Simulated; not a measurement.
# Mg2Ti2O6, PBE: a self-consistent calculation at fixed positions

Program: an electronic-structure code (development build), plane waves with its own PAW datasets. The cell is strained, with displaced atoms. It was generated, and needn't be a real material.

## Input

Lengths are in Å, energies in eV and positions fractional. Keys for the starting density, mixing and convergence are left out.

```yaml
crystal:
  lattice:
    - [2.345734, -4.475385, 0.045119]
    - [2.302862, -1.620469, -4.135001]
    - [5.502107, -0.033082, 0.03397]
  atoms:
    - { symbol: Mg, position: [0.667276, 0.591266, 0.088007] }
    - { symbol: Mg, position: [0.352541, 0.367698, 0.955318] }
    - { symbol: Ti, position: [0.844527, 0.883343, 0.423279] }
    - { symbol: Ti, position: [0.077998, 0.162447, 0.604055] }
    - { symbol: O, position: [0.065008, 0.744367, 0.728711] }
    - { symbol: O, position: [0.397599, 0.057751, 0.804899] }
    - { symbol: O, position: [0.709319, 0.455624, 0.747311] }
    - { symbol: O, position: [0.923921, 0.271816, 0.262664] }
    - { symbol: O, position: [0.581124, 0.937465, 0.249714] }
    - { symbol: O, position: [0.237719, 0.597368, 0.233967] }
kpoints:
  mp_grid: { grid: [4, 4, 4], shift: [0.5, 0.5, 0.0] }
magnetization:
  spin_polarized: false
scf:
  occupations: { method: fermi_dirac }
  lower_state_search: "off"
hamiltonian:
  pseudopotentials: { kind: paw }
  xc: pbe
basis:
  ecutwfc: 420
```

## Result

- Free energy: -12263.3819 eV per cell, -1226.3382 eV per atom (its zero depends on the PAW datasets)
- Energy extrapolated to zero smearing: -12263.3819 eV per cell
- Valence electrons: 80
- k-points at the start of the run: 32
- Spin: not polarised

Electrons near each atom are the smooth valence density's integral over a sphere (radii in Å: Mg 1.40, Ti 1.40, O 0.95). The spheres may overlap, only waves up to 11 Å⁻¹ are summed, and the values aren't ionic charges.

| Atom | Electrons |
|---|---|
| Mg 1 | 10.44 |
| Mg 2 | 10.40 |
| Ti 3 | 11.79 |
| Ti 4 | 11.59 |
| O 5 | 5.74 |
| O 6 | 5.65 |
| O 7 | 5.84 |
| O 8 | 5.86 |
| O 9 | 5.72 |
| O 10 | 5.74 |

Long-wave Fourier components of the smooth valence density, as the integral over the cell of the density times exp(-iG·r), in electrons:

| h k l | d, Å | Re | Im |
|---|---|---|---|
| 0 0 1 | 4.644 | 0.66 | -1.05 |
| 1 0 0 | 4.171 | 3.56 | 3.22 |
| 1 1 1 | 4.161 | 1.11 | 1.08 |
| 0 1 0 | 4.160 | -1.53 | -1.40 |
| 1 0 1 | 3.746 | -9.39 | -2.74 |
| 0 1 1 | 3.682 | -9.41 | -0.46 |
| 1 1 0 | 3.667 | -3.65 | -1.01 |
| 1 1 2 | 2.733 | -19.9 | 0.53 |
| 0 1 -1 | 2.726 | -22.4 | -2.82 |
| 1 0 -1 | 2.707 | -25.4 | -5.51 |
| 1 -1 0 | 2.531 | 12.5 | 0.74 |
| 2 1 1 | 2.526 | 9.75 | 0.18 |
| 1 2 1 | 2.501 | 15.8 | -0.07 |
| 1 0 2 | 2.372 | -0.72 | -4.00 |

This state isn't known to be the ground state.
